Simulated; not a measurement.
# Pb3Sr, a composed functional: a self-consistent calculation at fixed positions

Program: an electronic-structure code (development build), plane waves with its own PAW datasets. The cell matches entry 1523141 of the Crystallography Open Database, at 0.962 times its volume per atom.

## Input

Lengths are in Å, energies in eV and positions fractional. Keys for the starting density, mixing and convergence are left out.

```yaml
crystal:
  lattice:
    - [4.89211287, 0.0, 0.0]
    - [0.0, 4.89211287, 0.0]
    - [0.0, 0.0, 4.96122446]
  atoms:
    - { symbol: Pb, position: [0.5, 0.5, 0.0] }
    - { symbol: Pb, position: [0.0, 0.5, 0.5] }
    - { symbol: Pb, position: [0.5, 0.0, 0.5] }
    - { symbol: Sr, position: [0.0, 0.0, 0.0] }
kpoints:
  mp_grid: { grid: [4, 4, 4], shift: [0.0, 0.0, 0.5] }
magnetization:
  spin_polarized: false
scf:
  occupations: { method: fermi_dirac }
  lower_state_search: "off"
hamiltonian:
  pseudopotentials: { kind: paw }
  xc: { exchange: { rpw86: 0.87, slater: 0.13 }, correlation: pbe }
basis:
  ecutwfc: 420
```

## Result

- Free energy: -39341.7655 eV per cell, -9835.4414 eV per atom (its zero depends on the PAW datasets)
- Energy extrapolated to zero smearing: -39341.7378 eV per cell
- Valence electrons: 52
- k-points at the start of the run: 12
- Spin: not polarised

Electrons near each atom are the smooth valence density's integral over a sphere (radii in Å: Pb 1.40, Sr 1.40). The spheres may overlap, only waves up to 11 Å⁻¹ are summed, and the values aren't ionic charges.

| Atom | Electrons |
|---|---|
| Pb 1 | 12.04 |
| Pb 2 | 12.04 |
| Pb 3 | 12.04 |
| Sr 4 | 8.10 |

Long-wave Fourier components of the smooth valence density, as its integral over the cell times exp(-iG·r), in electrons:

| h k l | d, Å | Re | Im |
|---|---|---|---|
| 0 0 1 | 4.961 | -3.69 | 0.00 |
| 0 1 0 | 4.892 | -3.68 | 0.00 |
| 1 0 0 | 4.892 | -3.68 | 0.00 |
| 0 1 1 | 3.483 | -3.24 | 0.00 |
| 0 1 -1 | 3.483 | -3.24 | 0.00 |
| 1 0 1 | 3.483 | -3.24 | 0.00 |
| 1 0 -1 | 3.483 | -3.24 | 0.00 |
| 1 1 0 | 3.459 | -3.24 | 0.00 |
| 1 -1 0 | 3.459 | -3.24 | 0.00 |
| 1 1 1 | 2.838 | 25.3 | 0.00 |
| 1 1 -1 | 2.838 | 25.3 | 0.00 |
| 1 -1 1 | 2.838 | 25.3 | 0.00 |
| 1 -1 -1 | 2.838 | 25.3 | 0.00 |
| 0 0 2 | 2.481 | 21.3 | 0.00 |

This state isn't known to be the ground state.
